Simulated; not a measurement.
# Rb2KF6V, PBE +U: a self-consistent calculation at fixed positions

Program: an electronic-structure code (development build), plane waves with its own PAW datasets. The cell matches entry 1534153 of the Crystallography Open Database, at 1.029 times its volume per atom.

## Input

Lengths are in Å, energies in eV and positions fractional. Keys for the starting density, mixing and convergence are left out.

```yaml
crystal:
  lattice:
    - [0.0, 4.46970879, 4.46970879]
    - [4.46970879, 0.0, 4.46970879]
    - [4.46970879, 4.46970879, 0.0]
  atoms:
    - { symbol: Rb, position: [0.25, 0.25, 0.25] }
    - { symbol: Rb, position: [0.75, 0.75, 0.75] }
    - { symbol: K, position: [0.5, 0.5, 0.5] }
    - { symbol: F, position: [0.78, 0.22, 0.22] }
    - { symbol: F, position: [0.22, 0.78, 0.22] }
    - { symbol: F, position: [0.22, 0.78, 0.78] }
    - { symbol: F, position: [0.78, 0.22, 0.78] }
    - { symbol: F, position: [0.22, 0.22, 0.78] }
    - { symbol: F, position: [0.78, 0.78, 0.22] }
    - { symbol: V, position: [0.0, 0.0, 0.0] }
  symmetry: { detect: false, time_reversal: true }
kpoints:
  mp_grid: { grid: [4, 4, 4], shift: [0.0, 0.0, 0.0] }
magnetization:
  spin_polarized: true
scf:
  occupations: { method: cold, width: 0.0323 }
  lower_state_search: "off"
hamiltonian:
  pseudopotentials: { kind: paw }
  xc: pbe
  hubbard:
    projectors: all-electron-ortho-atomic
    sites: [{ species: V, l: d, u_eff: 4.16 }]
basis:
  ecutwfc: 420
```

## Result

- Free energy: -15845.2038 eV per cell, -1584.5204 eV per atom (its zero depends on the PAW datasets)
- Energy extrapolated to zero smearing: -15845.2038 eV per cell
- Valence electrons: 82
- k-points at the start of the run: 36
- Spin: collinear
- Total spin moment of the cell: about 2.0 μB

Electrons near each atom are the smooth valence density's integral over a sphere (radii in Å: Rb 1.40, K 1.40, F 0.96, V 1.40). The spheres may overlap, only waves up to 11 Å⁻¹ are summed, and the values aren't ionic charges. The spin moments are the program's own, from other spheres that don't overlap.

| Atom | Electrons | Spin moment, μB |
|---|---|---|
| Rb 1 | 7.44 | 0.00 |
| Rb 2 | 7.44 | 0.00 |
| K 3 | 7.94 | 0.00 |
| F 4 | 6.72 | 0.00 |
| F 5 | 6.72 | 0.00 |
| F 6 | 6.72 | 0.00 |
| F 7 | 6.72 | 0.00 |
| F 8 | 6.72 | 0.00 |
| F 9 | 6.72 | 0.00 |
| V 10 | 12.69 | 1.55 |

Eigenvalues of the Hubbard occupation matrices (spin up; spin down):

- V 10 3d: 0.10 0.20 0.20 0.99 0.99; 0.07 0.07 0.08 0.17 0.17

Long-wave Fourier components of the smooth valence density, as its integral over the cell times exp(-iG·r), in electrons:

| h k l | d, Å | Re | Im |
|---|---|---|---|
| 0 0 1 | 5.161 | 10.9 | 0.00 |
| 0 1 0 | 5.161 | 10.9 | 0.00 |
| 1 0 0 | 5.161 | 10.9 | 0.00 |
| 1 1 1 | 5.161 | 10.9 | 0.00 |
| 0 1 1 | 4.470 | 18.3 | 0.00 |
| 1 0 1 | 4.470 | 18.3 | 0.00 |
| 1 1 0 | 4.470 | 18.3 | 0.00 |
| 1 2 1 | 3.161 | 12.9 | 0.00 |
| 2 1 1 | 3.161 | 12.8 | 0.00 |
| 0 1 -1 | 3.161 | 12.9 | 0.00 |
| 1 0 -1 | 3.161 | 12.8 | 0.00 |
| 1 1 2 | 3.161 | 12.8 | 0.00 |
| 1 -1 0 | 3.161 | 12.9 | 0.00 |
| 0 1 2 | 2.695 | 1.25 | 0.00 |

This state isn't known to be the ground state.
